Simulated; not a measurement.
# Se, PBE: a self-consistent calculation at fixed positions

Program: an electronic-structure code (development build), plane waves with its own PAW datasets. The system is an isolated atom, molecule or cluster in a periodic box.

## Input

Lengths are in Å, energies in eV and positions fractional. Keys for the starting density, mixing and convergence are left out.

```yaml
crystal:
  lattice:
    - [8.932853, 0.0, 0.0]
    - [0.0, 7.011036, 0.0]
    - [0.0, 0.0, 6.812275]
  atoms:
    - { symbol: Se, position: [0.742946, 0.530515, 0.389127] }
kpoints:
  mp_grid: { grid: [1, 1, 1], shift: [0.0, 0.0, 0.0] }
magnetization:
  spin_polarized: false
scf:
  occupations: { method: fermi_dirac }
  lower_state_search: "off"
hamiltonian:
  pseudopotentials: { kind: paw }
  xc: pbe
basis:
  ecutwfc: 420
```

## Result

- Free energy: -5465.9344 eV per cell, -5465.9344 eV per atom (its zero depends on the PAW datasets)
- Energy extrapolated to zero smearing: -5465.7435 eV per cell
- Valence electrons: 16
- k-points at the start of the run: 1
- Spin: not polarised

Electrons near each atom are the smooth valence density's integral over a sphere (radii in Å: Se 1.40). The spheres may overlap, only waves up to 11 Å⁻¹ are summed, and the values aren't ionic charges.

| Atom | Electrons |
|---|---|
| Se 1 | 14.46 |

Long-wave Fourier components of the smooth valence density, as its integral over the cell times exp(-iG·r), in electrons:

| h k l | d, Å | Re | Im |
|---|---|---|---|
| 1 0 0 | 8.933 | -0.67 | 15.1 |
| 0 1 0 | 7.011 | -14.4 | 2.80 |
| 0 0 1 | 6.812 | -11.2 | -9.37 |
| 1 1 0 | 5.515 | -2.05 | -13.8 |
| 1 -1 0 | 5.515 | 3.26 | -13.6 |
| 1 0 1 | 5.417 | 9.37 | -10.2 |
| 1 0 -1 | 5.417 | -8.43 | -11.0 |
| 0 1 1 | 4.886 | 11.8 | 6.53 |
| 0 1 -1 | 4.886 | 8.51 | -10.5 |
| 2 0 0 | 4.466 | -13.0 | -1.16 |
| 1 1 1 | 4.287 | -6.73 | 11.0 |
| 1 1 -1 | 4.287 | 9.64 | 8.57 |
| 1 -1 1 | 4.287 | -10.4 | 7.68 |
| 1 -1 -1 | 4.287 | 5.73 | 11.5 |

This state isn't known to be the ground state.
